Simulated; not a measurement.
# LaAs, PBE: a self-consistent calculation at fixed positions

Program: an electronic-structure code (development build), plane waves with its own PAW datasets. The cell is a known structure type with other elements put in, at an estimated volume. It was generated, and needn't be a real material.

## Input

Lengths are in Å, energies in eV and positions fractional. Keys for the starting density, mixing and convergence are left out.

```yaml
crystal:
  lattice:
    - [0.0, 3.042558, 3.042558]
    - [3.042558, 0.0, 3.042558]
    - [3.042558, 3.042558, 0.0]
  atoms:
    - { symbol: La, position: [0.0, 0.0, 0.0] }
    - { symbol: As, position: [0.5, 0.5, 0.5] }
kpoints:
  mp_grid: { grid: [5, 5, 5], shift: [0.0, 0.0, 0.0] }
magnetization:
  spin_polarized: false
scf:
  occupations: { method: fermi_dirac, width: 0.1238 }
  lower_state_search: "off"
hamiltonian:
  pseudopotentials: { kind: paw }
  xc: pbe
basis:
  ecutwfc: 420
```

## Result

- Free energy: -11109.3210 eV per cell, -5554.6605 eV per atom (its zero depends on the PAW datasets)
- Energy extrapolated to zero smearing: -11109.3071 eV per cell
- Valence electrons: 26
- k-points at the start of the run: 10
- Spin: not polarised

Electrons near each atom are the smooth valence density's integral over a sphere (radii in Å: La 1.40, As 1.40). The spheres may overlap, only waves up to 11 Å⁻¹ are summed, and the values aren't ionic charges.

| Atom | Electrons |
|---|---|
| La 1 | 8.20 |
| As 2 | 14.20 |

Long-wave Fourier components of the smooth valence density, as its integral over the cell times exp(-iG·r), in electrons:

| h k l | d, Å | Re | Im |
|---|---|---|---|
| 0 0 1 | 3.513 | -6.09 | 0.00 |
| 0 1 0 | 3.513 | -6.09 | 0.00 |
| 1 0 0 | 3.513 | -6.09 | 0.00 |
| 1 1 1 | 3.513 | -6.09 | 0.00 |
| 0 1 1 | 3.043 | 14.3 | 0.00 |
| 1 0 1 | 3.043 | 14.3 | 0.00 |
| 1 1 0 | 3.043 | 14.3 | 0.00 |
| 0 1 -1 | 2.151 | 9.49 | 0.00 |
| 1 0 -1 | 2.151 | 9.49 | 0.00 |
| 1 1 2 | 2.151 | 9.49 | 0.00 |
| 1 -1 0 | 2.151 | 9.49 | 0.00 |
| 1 2 1 | 2.151 | 9.49 | 0.00 |
| 2 1 1 | 2.151 | 9.49 | 0.00 |
| 0 1 2 | 1.835 | -5.45 | 0.00 |

This state isn't known to be the ground state.
